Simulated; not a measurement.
# N2CH6, a composed functional: a self-consistent calculation at fixed positions

Program: an electronic-structure code (development build), plane waves with its own PAW datasets. The system is an isolated atom, molecule or cluster in a periodic box.

## Input

Lengths are in Å, energies in eV and positions fractional. Keys for the starting density, mixing and convergence are left out.

```yaml
crystal:
  lattice:
    - [11.467864, 0.0, 0.0]
    - [0.0, 10.720769, 0.0]
    - [0.0, 0.0, 10.420525]
  atoms:
    - { symbol: "N", position: [0.560130962, 0.438638782, 0.528638693], spin: 0.3333 }
    - { symbol: "N", position: [0.511114472, 0.561752273, 0.548951887], spin: 0.3333 }
    - { symbol: C, position: [0.385718459, 0.548340863, 0.505887245], spin: 0.3333 }
    - { symbol: H, position: [0.65786336, 0.459514832, 0.520684646] }
    - { symbol: H, position: [0.555672363, 0.380621192, 0.605965002] }
    - { symbol: H, position: [0.549979924, 0.607113646, 0.484695826] }
    - { symbol: H, position: [0.393178803, 0.533665114, 0.394034998] }
    - { symbol: H, position: [0.34213664, 0.619378808, 0.521754998] }
    - { symbol: H, position: [0.347158644, 0.45820778, 0.550580268] }
kpoints:
  mp_grid: { grid: [1, 1, 1], shift: [0, 0, 0] }
magnetization:
  spin_polarized: true
scf:
  occupations: { method: fermi_dirac }
hamiltonian:
  pseudopotentials: { kind: paw }
  xc:
    exchange: hjs_pbesol
    correlation: pbesol
    exx: { coeff: 0.291, omega: 0.201 }
basis:
  ecutwfc: 420
total_charge: -1
```

## Result

- Free energy: -1103.7000 eV per cell, -122.6333 eV per atom (its zero depends on the PAW datasets)
- Valence electrons: 21
- k-points at the start of the run: 1
- Spin: collinear, with every site's spin moment under 0.01 μB

Electrons near each atom are the smooth valence density's integral over a sphere (radii in Å: N 1.02, C 1.06, H 0.66). The spheres may overlap, only waves up to 11 Å⁻¹ are summed, and the values aren't ionic charges.

| Atom | Electrons |
|---|---|
| N 1 | 5.36 |
| N 2 | 5.52 |
| C 3 | 4.65 |
| H 4 | 0.77 |
| H 5 | 0.96 |
| H 6 | 1.14 |
| H 7 | 0.79 |
| H 8 | 1.12 |
| H 9 | 0.79 |

Long-wave Fourier components of the smooth valence density, as its integral over the cell times exp(-iG·r), in electrons:

| h k l | d, Å | Re | Im |
|---|---|---|---|
| 1 0 0 | 11.468 | -16.5 | -1.15 |
| 0 1 0 | 10.721 | -17.6 | 1.46 |
| 0 0 1 | 10.421 | -18.4 | 2.94 |
| 1 1 0 | 7.832 | 16.5 | -0.04 |
| 1 -1 0 | 7.832 | 12.6 | 2.24 |
| 1 0 1 | 7.712 | 14.6 | -1.55 |
| 1 0 -1 | 7.712 | 15.8 | 3.71 |
| 0 1 1 | 7.472 | 16.4 | -3.90 |
| 0 1 -1 | 7.472 | 16.1 | 1.12 |
| 1 1 1 | 6.261 | -14.7 | 2.50 |
| 1 1 -1 | 6.261 | -15.7 | -2.33 |
| 1 -1 1 | 6.261 | -11.0 | 0.00 |
| 1 -1 -1 | 6.261 | -12.2 | -4.17 |
| 2 0 0 | 5.734 | 8.91 | 0.36 |

This state isn't known to be the ground state.
